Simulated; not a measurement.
# MnSnIr, HSE06: a self-consistent calculation at fixed positions

Program: an electronic-structure code (development build), plane waves with its own PAW datasets. The cell is strained, with displaced atoms. It was generated, and needn't be a real material.

## Input

Lengths are in Å, energies in eV and positions fractional. Keys for the starting density, mixing and convergence are left out.

```yaml
crystal:
  lattice:
    - [-0.049204, 3.200714, 3.10632]
    - [3.218437, -0.028347, 3.085464]
    - [3.161145, 3.122566, 0.028945]
  atoms:
    - { symbol: Mn, position: [0.955123, 0.988834, 0.013057], spin: 4.5 }
    - { symbol: Sn, position: [0.217255, 0.246418, 0.286917] }
    - { symbol: Ir, position: [0.538466, 0.462648, 0.488536], spin: 1.0 }
kpoints:
  mp_grid: { grid: [3, 3, 3], shift: [0, 0, 0] }
magnetization:
  spin_polarized: true
scf:
  occupations: { method: fermi_dirac }
hamiltonian:
  pseudopotentials: { kind: paw }
  xc: hse06
basis:
  ecutwfc: 420
```

## Result

The hybrid ran on the mesh above. Its free energy and density were then corrected to a 5×5×5 mesh, by adding the change that a PBE run showed between the two meshes.

- Free energy: -21862.6994 eV per cell, -7287.5665 eV per atom (its zero depends on the PAW datasets)
- Valence electrons: 46
- k-points at the start of the run: 14
- Spin: collinear
- Total spin moment of the cell: about 4.6 μB

Electrons near each atom are the smooth valence density's integral over a sphere (radii in Å: Mn 1.40, Sn 1.40, Ir 1.40). The spheres may overlap, only waves up to 11 Å⁻¹ are summed, and the values aren't ionic charges. The spin moments are the program's own, from other spheres that don't overlap.

| Atom | Electrons | Spin moment, μB |
|---|---|---|
| Mn 1 | 13.96 | 4.33 |
| Sn 2 | 12.54 | -0.04 |
| Ir 3 | 15.93 | 0.30 |

Long-wave Fourier components of the smooth valence density, as the integral over the cell of the density times exp(-iG·r), in electrons:

| h k l | d, Å | Re | Im |
|---|---|---|---|
| 1 0 0 | 3.700 | 1.41 | -3.18 |
| 0 1 0 | 3.666 | 0.09 | -11.4 |
| 1 1 1 | 3.627 | -0.73 | 11.7 |
| 0 0 1 | 3.581 | -2.52 | -10.8 |
| 0 1 1 | 3.213 | 12.4 | 4.92 |
| 1 0 1 | 3.174 | 12.2 | 0.56 |
| 1 1 0 | 3.081 | 11.9 | 1.63 |
| 1 -1 0 | 2.297 | 20.8 | -0.35 |
| 2 1 1 | 2.229 | 19.6 | 4.37 |
| 1 2 1 | 2.227 | 20.4 | 4.92 |
| 1 1 2 | 2.221 | 20.7 | 1.09 |
| 1 0 -1 | 2.221 | 19.6 | 3.38 |
| 0 1 -1 | 2.193 | 20.4 | 3.81 |
| 1 -1 -1 | 1.947 | 0.42 | 9.50 |

This state isn't known to be the ground state. The atoms' spin moments are those before the correction to the finer mesh.
